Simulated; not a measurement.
# O2H2Na2Se, Hartree-Fock: a self-consistent calculation at fixed positions

Program: an electronic-structure code (development build), plane waves with its own PAW datasets. The cell is a crystal's, with a point defect. It was generated, and needn't be a real material.

## Input

Lengths are in Å, energies in eV and positions fractional. Keys for the starting density, mixing and convergence are left out.

```yaml
crystal:
  lattice:
    - [3.615697, -0.003097, 0.004749]
    - [-0.00319, 3.726842, -0.001911]
    - [1.386827, -0.004353, 6.196835]
  atoms:
    - { symbol: O, position: [0.167207, 0.263387, 0.23774] }
    - { symbol: O, position: [0.832014, 0.756885, 0.763135] }
    - { symbol: H, position: [0.076399, 0.252044, 0.387896] }
    - { symbol: H, position: [0.934471, 0.752714, 0.607109] }
    - { symbol: Na, position: [0.317724, 0.250386, 0.819132] }
    - { symbol: Na, position: [0.680215, 0.749015, 0.177417] }
    - { symbol: Se, position: [0.901168, 0.998927, 0.539386] }
kpoints:
  mp_grid: { grid: [4, 3, 2], shift: [0, 0, 0] }
magnetization:
  spin_polarized: false
scf:
  occupations: { method: fermi_dirac, width: 0.0143 }
hamiltonian:
  pseudopotentials: { kind: paw }
  xc: hf
total_charge: -1
basis:
  ecutwfc: 420
```

## Result

The hybrid ran on the mesh above. Its free energy and density were then corrected to a 5×5×3 mesh, by adding the change that a PBE run showed between the two meshes.

- Free energy: -9510.9998 eV per cell, -1358.7143 eV per atom (its zero depends on the PAW datasets)
- Valence electrons: 49
- k-points at the start of the run: 14
- Spin: not polarised

Electrons near each atom are the smooth valence density's integral over a sphere (radii in Å: O 0.95, H 0.66, Na 1.40, Se 1.40). The spheres may overlap, only waves up to 11 Å⁻¹ are summed, and the values aren't ionic charges.

| Atom | Electrons |
|---|---|
| O 1 | 6.00 |
| O 2 | 6.18 |
| H 3 | 1.38 |
| H 4 | 1.93 |
| Na 5 | 8.46 |
| Na 6 | 8.34 |
| Se 7 | 17.08 |

Long-wave Fourier components of the smooth valence density, as its integral over the cell times exp(-iG·r), in electrons:

| h k l | d, Å | Re | Im |
|---|---|---|---|
| 0 0 1 | 6.195 | -7.34 | 3.48 |
| 0 1 0 | 3.727 | 12.1 | -0.03 |
| 1 0 0 | 3.527 | 9.92 | 6.78 |
| 1 0 1 | 3.404 | -11.3 | -4.15 |
| 0 1 -1 | 3.195 | -13.3 | -3.31 |
| 0 1 1 | 3.192 | -8.98 | 3.45 |
| 0 0 2 | 3.098 | -7.53 | -5.45 |
| 1 0 -1 | 2.811 | -12.2 | -7.85 |
| 1 0 2 | 2.632 | 17.4 | 1.65 |
| 1 -1 0 | 2.564 | 26.5 | 6.02 |
| 1 1 0 | 2.560 | -11.0 | 6.08 |
| 1 -1 1 | 2.516 | 5.38 | -2.97 |
| 1 1 1 | 2.511 | -22.7 | -3.42 |
| 0 1 -2 | 2.383 | -0.15 | 4.68 |

This state isn't known to be the ground state.
